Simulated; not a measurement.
# GePt, PBE with spin-orbit coupling: a self-consistent calculation at fixed positions

Program: an electronic-structure code (development build), plane waves with its own PAW datasets. The cell is a known structure type with other elements put in, at an estimated volume. It was generated, and needn't be a real material.

## Input

Lengths are in Å, energies in eV and positions fractional. Keys for the starting density, mixing and convergence are left out.

```yaml
crystal:
  lattice:
    - [0.0, 2.395081, 2.395081]
    - [2.395081, 0.0, 2.395081]
    - [2.395081, 2.395081, 0.0]
  atoms:
    - { symbol: Ge, position: [0.0, 0.0, 0.0] }
    - { symbol: Pt, position: [0.5, 0.5, 0.5] }
kpoints:
  mp_grid: { grid: [6, 6, 6], shift: [0.0, 0.0, 0.0] }
magnetization:
  noncollinear: true
  spin_orbit: true
scf:
  occupations: { method: fermi_dirac }
hamiltonian:
  pseudopotentials: { kind: paw_fr }
  xc: pbe
basis:
  ecutwfc: 420
```

## Result

- Free energy: -16851.8385 eV per cell, -8425.9192 eV per atom (its zero depends on the PAW datasets)
- Energy extrapolated to zero smearing: -16851.8306 eV per cell
- Valence electrons: 32
- k-points at the start of the run: 16
- Spin: spinor wavefunctions, with every site's spin moment under 0.01 μB

Electrons near each atom are the smooth valence density's integral over a sphere (radii in Å: Ge 1.40, Pt 1.40). The spheres may overlap, only waves up to 11 Å⁻¹ are summed, and the values aren't ionic charges.

| Atom | Electrons |
|---|---|
| Ge 1 | 13.88 |
| Pt 2 | 17.59 |

Long-wave Fourier components of the smooth valence density, as its integral over the cell times exp(-iG·r), in electrons:

| h k l | d, Å | Re | Im |
|---|---|---|---|
| 0 0 1 | 2.766 | -0.83 | 0.00 |
| 0 1 0 | 2.766 | -0.83 | 0.00 |
| 1 0 0 | 2.766 | -0.83 | 0.00 |
| 1 1 1 | 2.766 | -0.83 | 0.00 |
| 0 1 1 | 2.395 | 16.8 | 0.00 |
| 1 0 1 | 2.395 | 16.8 | 0.00 |
| 1 1 0 | 2.395 | 16.8 | 0.00 |
| 0 1 -1 | 1.694 | 10.8 | 0.00 |
| 1 0 -1 | 1.694 | 10.8 | 0.00 |
| 1 1 2 | 1.694 | 10.8 | 0.00 |
| 1 2 1 | 1.694 | 10.8 | 0.00 |
| 1 -1 0 | 1.694 | 10.8 | 0.00 |
| 2 1 1 | 1.694 | 10.8 | 0.00 |
| 0 1 2 | 1.444 | 2.45 | 0.00 |

This state isn't known to be the ground state.
